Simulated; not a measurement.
# Au4Cu4Cd, PBE: a self-consistent calculation at fixed positions

Program: an electronic-structure code (development build), plane waves with its own PAW datasets. The cell is a crystal's, with a point defect. It was generated, and needn't be a real material.

## Input

Lengths are in Å, energies in eV and positions fractional. Keys for the starting density, mixing and convergence are left out.

```yaml
crystal:
  lattice:
    - [7.066057, -0.077087, 0.079065]
    - [-0.077087, 7.174386, 0.157847]
    - [0.040003, 0.079864, 3.464885]
  atoms:
    - { symbol: Au, position: [0.382594, 0.890387, 0.010509] }
    - { symbol: Au, position: [0.126021, 0.391083, 0.99427] }
    - { symbol: Au, position: [0.637544, 0.11919, 0.004298] }
    - { symbol: Au, position: [0.874133, 0.611508, 0.96171] }
    - { symbol: Cu, position: [0.174563, 0.685642, 0.429602] }
    - { symbol: Cu, position: [0.338637, 0.172109, 0.502263] }
    - { symbol: Cu, position: [0.831144, 0.326434, 0.507391] }
    - { symbol: Cu, position: [0.680319, 0.830591, 0.4633] }
    - { symbol: Cd, position: [0.491823, 0.455887, 0.044301] }
kpoints:
  mp_grid: { grid: [3, 3, 5], shift: [0.5, 0.0, 0.0] }
magnetization:
  spin_polarized: false
scf:
  occupations: { method: fermi_dirac }
  lower_state_search: "off"
hamiltonian:
  pseudopotentials: { kind: paw }
  xc: pbe
basis:
  ecutwfc: 420
```

## Result

- Free energy: -87349.3254 eV per cell, -9705.4806 eV per atom (its zero depends on the PAW datasets)
- Energy extrapolated to zero smearing: -87349.2697 eV per cell
- Valence electrons: 172
- k-points at the start of the run: 23
- Spin: not polarised

Electrons near each atom are the smooth valence density's integral over a sphere (radii in Å: Au 1.40, Cu 1.40, Cd 1.40). The spheres may overlap, only waves up to 11 Å⁻¹ are summed, and the values aren't ionic charges.

| Atom | Electrons |
|---|---|
| Au 1 | 17.99 |
| Au 2 | 17.97 |
| Au 3 | 18.03 |
| Au 4 | 17.97 |
| Cu 5 | 18.37 |
| Cu 6 | 18.36 |
| Cu 7 | 18.42 |
| Cu 8 | 18.32 |
| Cd 9 | 18.77 |

Long-wave Fourier components of the smooth valence density, as its integral over the cell times exp(-iG·r), in electrons:

| h k l | d, Å | Re | Im |
|---|---|---|---|
| 0 1 0 | 7.168 | -16.5 | -5.17 |
| 1 0 0 | 7.063 | -18.2 | 1.28 |
| 1 -1 0 | 5.088 | -33.3 | -4.44 |
| 1 1 0 | 4.976 | -30.6 | 7.09 |
| 0 2 0 | 3.584 | -15.5 | 9.37 |
| 2 0 0 | 3.532 | -20.4 | 4.26 |
| 0 0 1 | 3.462 | 6.29 | -10.9 |
| 1 -2 0 | 3.225 | -4.95 | 6.01 |
| 2 -1 0 | 3.196 | -27.1 | 4.30 |
| 0 1 1 | 3.174 | -7.60 | -2.14 |
| 1 2 0 | 3.167 | -19.2 | -6.33 |
| 2 1 0 | 3.140 | -1.02 | -6.39 |
| 1 0 1 | 3.138 | -17.9 | 4.36 |
| 1 0 -1 | 3.080 | -7.31 | -7.01 |

This state isn't known to be the ground state.
